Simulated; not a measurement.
# Co3Ti, PBE: a self-consistent calculation at fixed positions

Program: an electronic-structure code (development build), plane waves with its own PAW datasets. The cell matches entry 1523987 of the Crystallography Open Database, at 0.955 times its volume per atom.

## Input

Lengths are in Å, energies in eV and positions fractional. Keys for the starting density, mixing and convergence are left out.

```yaml
crystal:
  lattice:
    - [3.558962, 0.0, 0.0]
    - [0.0, 3.558962, 0.0]
    - [0.0, 0.0, 3.558962]
  atoms:
    - { symbol: Co, position: [0.0, 0.5, 0.5] }
    - { symbol: Co, position: [0.5, 0.0, 0.5] }
    - { symbol: Co, position: [0.5, 0.5, 0.0] }
    - { symbol: Ti, position: [0.0, 0.0, 0.0] }
kpoints:
  mp_grid: { grid: [5, 5, 5], shift: [0.5, 0.5, 0.5] }
magnetization:
  spin_polarized: false
scf:
  occupations: { method: fermi_dirac }
  lower_state_search: "off"
hamiltonian:
  pseudopotentials: { kind: paw }
  xc: pbe
basis:
  ecutwfc: 420
```

## Result

- Free energy: -17879.1743 eV per cell, -4469.7936 eV per atom (its zero depends on the PAW datasets)
- Energy extrapolated to zero smearing: -17879.0733 eV per cell
- Valence electrons: 63
- k-points at the start of the run: 10
- Spin: not polarised

Electrons near each atom are the smooth valence density's integral over a sphere (radii in Å: Co 1.39, Ti 1.40). The spheres may overlap, only waves up to 11 Å⁻¹ are summed, and the values aren't ionic charges.

| Atom | Electrons |
|---|---|
| Co 1 | 17.14 |
| Co 2 | 17.14 |
| Co 3 | 17.14 |
| Ti 4 | 11.49 |

Long-wave Fourier components of the smooth valence density, as its integral over the cell times exp(-iG·r), in electrons:

| h k l | d, Å | Re | Im |
|---|---|---|---|
| 0 0 1 | 3.559 | -5.35 | 0.00 |
| 0 1 0 | 3.559 | -5.35 | 0.00 |
| 1 0 0 | 3.559 | -5.35 | 0.00 |
| 0 1 1 | 2.517 | -5.15 | 0.00 |
| 0 1 -1 | 2.517 | -5.15 | 0.00 |
| 1 0 1 | 2.517 | -5.15 | 0.00 |
| 1 0 -1 | 2.517 | -5.15 | 0.00 |
| 1 1 0 | 2.517 | -5.15 | 0.00 |
| 1 -1 0 | 2.517 | -5.15 | 0.00 |
| 1 1 1 | 2.055 | 34.1 | 0.00 |
| 1 1 -1 | 2.055 | 34.1 | 0.00 |
| 1 -1 1 | 2.055 | 34.1 | 0.00 |
| 1 -1 -1 | 2.055 | 34.1 | 0.00 |
| 0 0 2 | 1.780 | 29.7 | 0.00 |

This state isn't known to be the ground state.
